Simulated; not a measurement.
# Ca2In4P4, PBE: a self-consistent calculation at fixed positions

Program: an electronic-structure code (development build), plane waves with its own PAW datasets. The cell is strained, with displaced atoms. It was generated, and needn't be a real material.

## Input

Lengths are in Å, energies in eV and positions fractional. Keys for the starting density, mixing and convergence are left out.

```yaml
crystal:
  lattice:
    - [2.004012, 3.466125, 0.011663]
    - [-2.073094, 3.50601, -0.034764]
    - [0.200944, -0.057726, 17.471029]
  atoms:
    - { symbol: Ca, position: [0.992686, 0.986485, 0.499022] }
    - { symbol: Ca, position: [0.017135, 0.987488, 0.008222] }
    - { symbol: In, position: [0.677642, 0.684177, 0.33598] }
    - { symbol: In, position: [0.342976, 0.344735, 0.839989] }
    - { symbol: In, position: [0.665777, 0.6676, 0.177617] }
    - { symbol: In, position: [0.326317, 0.332259, 0.670676] }
    - { symbol: P, position: [0.345849, 0.278269, 0.39525] }
    - { symbol: P, position: [0.705405, 0.649491, 0.893216] }
    - { symbol: P, position: [0.315755, 0.375897, 0.101926] }
    - { symbol: P, position: [0.647584, 0.673242, 0.601363] }
kpoints:
  mp_grid: { grid: [5, 5, 1], shift: [0.5, 0.0, 0.5] }
magnetization:
  spin_polarized: false
scf:
  occupations: { method: fermi_dirac }
  lower_state_search: "off"
hamiltonian:
  pseudopotentials: { kind: paw }
  xc: pbe
basis:
  ecutwfc: 420
```

## Result

- Free energy: -29053.1755 eV per cell, -2905.3176 eV per atom (its zero depends on the PAW datasets)
- Energy extrapolated to zero smearing: -29053.1741 eV per cell
- Valence electrons: 92
- k-points at the start of the run: 13
- Spin: not polarised

Electrons near each atom are the smooth valence density's integral over a sphere (radii in Å: Ca 1.40, In 1.40, P 1.39). The spheres may overlap, only waves up to 11 Å⁻¹ are summed, and the values aren't ionic charges.

| Atom | Electrons |
|---|---|
| Ca 1 | 8.47 |
| Ca 2 | 8.46 |
| In 3 | 11.61 |
| In 4 | 11.59 |
| In 5 | 11.47 |
| In 6 | 11.46 |
| P 7 | 4.67 |
| P 8 | 4.65 |
| P 9 | 4.55 |
| P 10 | 4.54 |

Long-wave Fourier components of the smooth valence density, as the integral over the cell of the density times exp(-iG·r), in electrons:

| h k l | d, Å | Re | Im |
|---|---|---|---|
| 0 0 1 | 17.467 | -0.28 | -0.93 |
| 0 0 2 | 8.734 | -1.80 | 1.14 |
| 0 0 3 | 5.822 | 0.00 | 0.76 |
| 0 0 4 | 4.367 | -14.4 | 0.78 |
| 0 1 0 | 3.549 | -9.13 | 1.78 |
| 0 1 -1 | 3.494 | -22.7 | 0.98 |
| 0 0 5 | 3.494 | 0.15 | -3.55 |
| 1 0 0 | 3.489 | -8.76 | 0.01 |
| 1 1 0 | 3.486 | -10.4 | 1.63 |
| 0 1 1 | 3.462 | 18.8 | -2.29 |
| 1 0 1 | 3.432 | 20.7 | -2.32 |
| 1 1 -1 | 3.422 | 21.8 | -0.74 |
| 1 1 1 | 3.414 | -18.2 | 2.01 |
| 1 0 -1 | 3.411 | -20.0 | -1.19 |

This state isn't known to be the ground state.
